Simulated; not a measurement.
# Ni3B6Yb2, PBE: a self-consistent calculation at fixed positions

Program: an electronic-structure code (development build), plane waves with its own PAW datasets. The cell is strained, with displaced atoms. It was generated, and needn't be a real material.

## Input

Lengths are in Å, energies in eV and positions fractional. Keys for the starting density, mixing and convergence are left out.

```yaml
crystal:
  lattice:
    - [3.915333, 4.416979, -0.00186]
    - [3.909392, -4.411712, -0.010486]
    - [0.005573, -0.003451, -3.531607]
  atoms:
    - { symbol: Ni, position: [0.234848, 0.232118, 0.998613] }
    - { symbol: Ni, position: [0.764593, 0.769767, 0.00251] }
    - { symbol: B, position: [0.393823, 0.080945, 0.499361] }
    - { symbol: B, position: [0.605606, 0.925026, 0.508988] }
    - { symbol: B, position: [0.072404, 0.383073, 0.500416] }
    - { symbol: B, position: [0.918784, 0.615772, 0.49053] }
    - { symbol: B, position: [0.375204, 0.373686, 0.495447] }
    - { symbol: B, position: [0.621532, 0.62426, 0.49305] }
    - { symbol: Yb, position: [0.277644, 0.724372, 0.997988] }
    - { symbol: Yb, position: [0.728872, 0.280547, 0.000373] }
    - { symbol: Ni, position: [0.995468, 0.997972, 0.495068] }
kpoints:
  mp_grid: { grid: [3, 3, 5], shift: [0.0, 0.0, 0.0] }
magnetization:
  spin_polarized: false
scf:
  occupations: { method: fermi_dirac }
  lower_state_search: "off"
hamiltonian:
  pseudopotentials: { kind: paw }
  xc: pbe
basis:
  ecutwfc: 420
```

## Result

- Free energy: -46049.3262 eV per cell, -4186.3024 eV per atom (its zero depends on the PAW datasets)
- Energy extrapolated to zero smearing: -46049.1500 eV per cell
- Valence electrons: 120
- k-points at the start of the run: 23
- Spin: not polarised

Electrons near each atom are the smooth valence density's integral over a sphere (radii in Å: Ni 1.38, B 1.15, Yb 1.40). The spheres may overlap, only waves up to 11 Å⁻¹ are summed, and the values aren't ionic charges.

| Atom | Electrons |
|---|---|
| Ni 1 | 18.11 |
| Ni 2 | 18.12 |
| B 3 | 3.16 |
| B 4 | 3.14 |
| B 5 | 3.05 |
| B 6 | 3.08 |
| B 7 | 3.18 |
| B 8 | 3.17 |
| Yb 9 | 22.11 |
| Yb 10 | 22.13 |
| Ni 11 | 17.79 |

Long-wave Fourier components of the smooth valence density, as its integral over the cell times exp(-iG·r), in electrons:

| h k l | d, Å | Re | Im |
|---|---|---|---|
| 1 0 0 | 5.860 | 10.1 | 0.69 |
| 0 1 0 | 5.852 | 10.2 | 0.18 |
| 1 -1 0 | 4.414 | 10.7 | 0.62 |
| 1 1 0 | 3.912 | 15.6 | -0.66 |
| 0 0 1 | 3.532 | 40.1 | -0.51 |
| 0 1 1 | 3.029 | -14.5 | -0.28 |
| 1 0 1 | 3.026 | -13.8 | -0.85 |
| 1 0 -1 | 3.023 | -14.9 | 0.19 |
| 0 1 -1 | 3.019 | -14.7 | 0.23 |
| 2 0 0 | 2.930 | -41.4 | 2.04 |
| 0 2 0 | 2.926 | -41.1 | 1.53 |
| 1 -1 -1 | 2.760 | -16.7 | 0.93 |
| 2 -1 0 | 2.756 | 27.1 | 0.20 |
| 1 -1 1 | 2.755 | -17.1 | -0.56 |

This state isn't known to be the ground state.
